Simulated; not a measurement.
# TlLu, r2SCAN: a self-consistent calculation at fixed positions

Program: an electronic-structure code (development build), plane waves with its own PAW datasets. The cell is a known structure type with other elements put in, then strained and with its atoms displaced. It was generated, and needn't be a real material.

## Input

Lengths are in Å, energies in eV and positions fractional. Keys for the starting density, mixing and convergence are left out.

```yaml
crystal:
  lattice:
    - [-0.04331, 3.04885, 3.012578]
    - [3.106939, -0.042792, 3.01206]
    - [3.042079, 2.983472, 0.022068]
  atoms:
    - { symbol: Tl, position: [0.000821, 0.014429, 0.97796] }
    - { symbol: Lu, position: [0.496039, 0.47388, 0.537852] }
kpoints:
  mp_grid: { grid: [5, 5, 5], shift: [0.5, 0.0, 0.5] }
magnetization:
  spin_polarized: false
scf:
  occupations: { method: methfessel_paxton, width: 0.0394 }
  lower_state_search: "off"
hamiltonian:
  pseudopotentials: { kind: paw }
  xc: r2scan
basis:
  ecutwfc: 500
```

## Result

- Free energy: -26202.2302 eV per cell, -13101.1151 eV per atom (its zero depends on the PAW datasets)
- Energy extrapolated to zero smearing: -26202.2300 eV per cell
- Valence electrons: 38
- k-points at the start of the run: 63
- Spin: not polarised

Electrons near each atom are the smooth valence density's integral over a sphere (radii in Å: Tl 1.40, Lu 1.40). The spheres may overlap, only waves up to 11 Å⁻¹ are summed, and the values aren't ionic charges.

| Atom | Electrons |
|---|---|
| Tl 1 | 11.52 |
| Lu 2 | 22.79 |

Long-wave Fourier components of the smooth valence density, as its integral over the cell times exp(-iG·r), in electrons:

| h k l | d, Å | Re | Im |
|---|---|---|---|
| 1 0 0 | 3.556 | -10.6 | -0.51 |
| 0 1 0 | 3.555 | -10.3 | -3.81 |
| 1 1 1 | 3.491 | -10.5 | 1.25 |
| 0 0 1 | 3.457 | -10.0 | 5.47 |
| 0 1 1 | 3.095 | 24.5 | -0.93 |
| 1 0 1 | 3.036 | 23.7 | -2.68 |
| 1 1 0 | 3.001 | 23.6 | 2.53 |
| 1 -1 0 | 2.207 | 18.1 | -1.54 |
| 1 2 1 | 2.162 | 17.8 | 1.35 |
| 1 0 -1 | 2.147 | 17.3 | 2.89 |
| 2 1 1 | 2.143 | 17.7 | -0.17 |
| 1 1 2 | 2.130 | 17.1 | -3.04 |
| 0 1 -1 | 2.126 | 16.4 | 4.29 |
| 0 2 1 | 1.878 | -8.47 | -1.24 |

This state isn't known to be the ground state.
